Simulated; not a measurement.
# S8Pd2P2Na2, r2SCAN: a self-consistent calculation at fixed positions

Program: an electronic-structure code (development build), plane waves with its own PAW datasets. The cell is a slab in vacuum. It was generated, and needn't be a real material.

## Input

Lengths are in Å, energies in eV and positions fractional. Keys for the starting density, mixing and convergence are left out.

```yaml
crystal:
  lattice:
    - [7.353585, 0.0, 0.0]
    - [-3.705111, -7.118999, 0.0]
    - [0.0, 0.0, 19.71602353]
  atoms:
    - { symbol: S, position: [0.149489, 0.911653, 0.52793706] }
    - { symbol: S, position: [0.238268, 0.650071, 0.37203347] }
    - { symbol: S, position: [0.946957, 0.087012, 0.62796653] }
    - { symbol: S, position: [0.608218, 0.817105, 0.46530726] }
    - { symbol: S, position: [0.712281, 0.614023, 0.58891741] }
    - { symbol: S, position: [0.382868, 0.34712, 0.43754488] }
    - { symbol: S, position: [0.838618, 0.2483, 0.37272565] }
    - { symbol: S, position: [0.165175, 0.499219, 0.51913757] }
    - { symbol: Pd, position: [0.171942, 0.225368, 0.53098067] }
    - { symbol: Pd, position: [0.547441, 0.947829, 0.37352419] }
    - { symbol: P, position: [0.983415, 0.847467, 0.60513531] }
    - { symbol: P, position: [0.346111, 0.570203, 0.45499414] }
    - { symbol: Na, position: [0.84676, 0.595582, 0.44576756] }
    - { symbol: Na, position: [0.481937, 0.834217, 0.60582667] }
kpoints:
  mp_grid: { grid: [3, 3, 1], shift: [0.0, 0.0, 0.0] }
magnetization:
  spin_polarized: false
scf:
  occupations: { method: fermi_dirac }
hamiltonian:
  pseudopotentials: { kind: paw }
  xc: r2scan
basis:
  ecutwfc: 500
```

## Result

- Free energy: -25715.6816 eV per cell, -1836.8344 eV per atom (its zero depends on the PAW datasets)
- Energy extrapolated to zero smearing: -25715.5248 eV per cell
- Valence electrons: 112
- k-points at the start of the run: 5
- Spin: not polarised

Electrons near each atom are the smooth valence density's integral over a sphere (radii in Å: S 1.32, Pd 1.40, P 1.39, Na 1.40). The spheres may overlap, only waves up to 11 Å⁻¹ are summed, and the values aren't ionic charges.

| Atom | Electrons |
|---|---|
| S 1 | 5.67 |
| S 2 | 5.45 |
| S 3 | 5.37 |
| S 4 | 5.56 |
| S 5 | 5.38 |
| S 6 | 5.58 |
| S 7 | 5.07 |
| S 8 | 6.02 |
| Pd 9 | 17.47 |
| Pd 10 | 17.27 |
| P 11 | 5.45 |
| P 12 | 6.47 |
| Na 13 | 8.16 |
| Na 14 | 8.13 |

Long-wave Fourier components of the smooth valence density, as the integral over the cell of the density times exp(-iG·r), in electrons:

| h k l | d, Å | Re | Im |
|---|---|---|---|
| 0 0 1 | 19.716 | -93.9 | -8.12 |
| 0 0 2 | 9.858 | 50.6 | 9.46 |
| 0 1 0 | 7.119 | 9.93 | 8.47 |
| 0 1 1 | 6.696 | -3.89 | -4.78 |
| 0 1 -1 | 6.696 | -5.61 | -6.10 |
| 0 0 3 | 6.572 | -6.95 | -2.85 |
| 1 -1 0 | 6.544 | 3.46 | 23.6 |
| 1 0 0 | 6.523 | -4.88 | -9.16 |
| 1 -1 1 | 6.211 | -2.36 | 1.40 |
| 1 -1 -1 | 6.211 | -13.5 | -36.5 |
| 1 0 1 | 6.193 | 5.78 | 23.6 |
| 1 0 -1 | 6.193 | -2.34 | -1.48 |
| 0 1 2 | 5.771 | -8.91 | -4.91 |
| 0 1 -2 | 5.771 | -5.08 | 0.62 |

This state isn't known to be the ground state.
